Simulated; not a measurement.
# BiKF6, PBE: a self-consistent calculation at fixed positions

Program: an electronic-structure code (development build), plane waves with its own PAW datasets. The cell is a known structure type with other elements put in, at an estimated volume. It was generated, and needn't be a real material.

## Input

Lengths are in Å, energies in eV and positions fractional. Keys for the starting density, mixing and convergence are left out.

```yaml
crystal:
  lattice:
    - [3.776491, 2.180355, 2.575447]
    - [-3.776491, 2.180355, 2.575447]
    - [0.0, -4.360721, 2.575447]
  atoms:
    - { symbol: Bi, position: [0.0, 0.0, 0.0] }
    - { symbol: K, position: [0.5, 0.5, 0.5] }
    - { symbol: F, position: [0.716, 0.789, 0.103] }
    - { symbol: F, position: [0.103, 0.716, 0.789] }
    - { symbol: F, position: [0.789, 0.103, 0.716] }
    - { symbol: F, position: [0.284, 0.211, 0.897] }
    - { symbol: F, position: [0.897, 0.284, 0.211] }
    - { symbol: F, position: [0.211, 0.897, 0.284] }
kpoints:
  mp_grid: { grid: [4, 4, 4], shift: [0.5, 0.5, 0.5] }
magnetization:
  spin_polarized: false
scf:
  occupations: { method: fermi_dirac }
  lower_state_search: "off"
hamiltonian:
  pseudopotentials: { kind: paw }
  xc: pbe
basis:
  ecutwfc: 420
```

## Result

- Free energy: -18782.7595 eV per cell, -2347.8449 eV per atom (its zero depends on the PAW datasets)
- Energy extrapolated to zero smearing: -18782.7595 eV per cell
- Valence electrons: 66
- k-points at the start of the run: 12
- Spin: not polarised

Electrons near each atom are the smooth valence density's integral over a sphere (radii in Å: Bi 1.40, K 1.40, F 0.96). The spheres may overlap, only waves up to 11 Å⁻¹ are summed, and the values aren't ionic charges.

| Atom | Electrons |
|---|---|
| Bi 1 | 14.73 |
| K 2 | 7.78 |
| F 3 | 6.81 |
| F 4 | 6.81 |
| F 5 | 6.81 |
| F 6 | 6.81 |
| F 7 | 6.81 |
| F 8 | 6.81 |

Long-wave Fourier components of the smooth valence density, as the integral over the cell of the density times exp(-iG·r), in electrons:

| h k l | d, Å | Re | Im |
|---|---|---|---|
| 0 1 0 | 4.992 | 15.0 | 0.00 |
| 0 0 1 | 4.992 | 15.0 | 0.00 |
| 1 0 0 | 4.992 | 15.0 | 0.00 |
| 1 -1 0 | 3.776 | 12.3 | 0.00 |
| 0 1 -1 | 3.776 | 12.3 | 0.00 |
| 1 0 -1 | 3.776 | 12.3 | 0.00 |
| 1 1 0 | 3.326 | 16.3 | 0.00 |
| 0 1 1 | 3.326 | 16.3 | 0.00 |
| 1 0 1 | 3.326 | 16.3 | 0.00 |
| 1 1 -1 | 3.012 | 9.45 | 0.00 |
| 1 -1 -1 | 3.012 | 9.45 | 0.00 |
| 1 -1 1 | 3.012 | 9.45 | 0.00 |
| 1 1 1 | 2.575 | -21.1 | 0.00 |
| 0 2 0 | 2.496 | -4.34 | 0.00 |

This state isn't known to be the ground state.
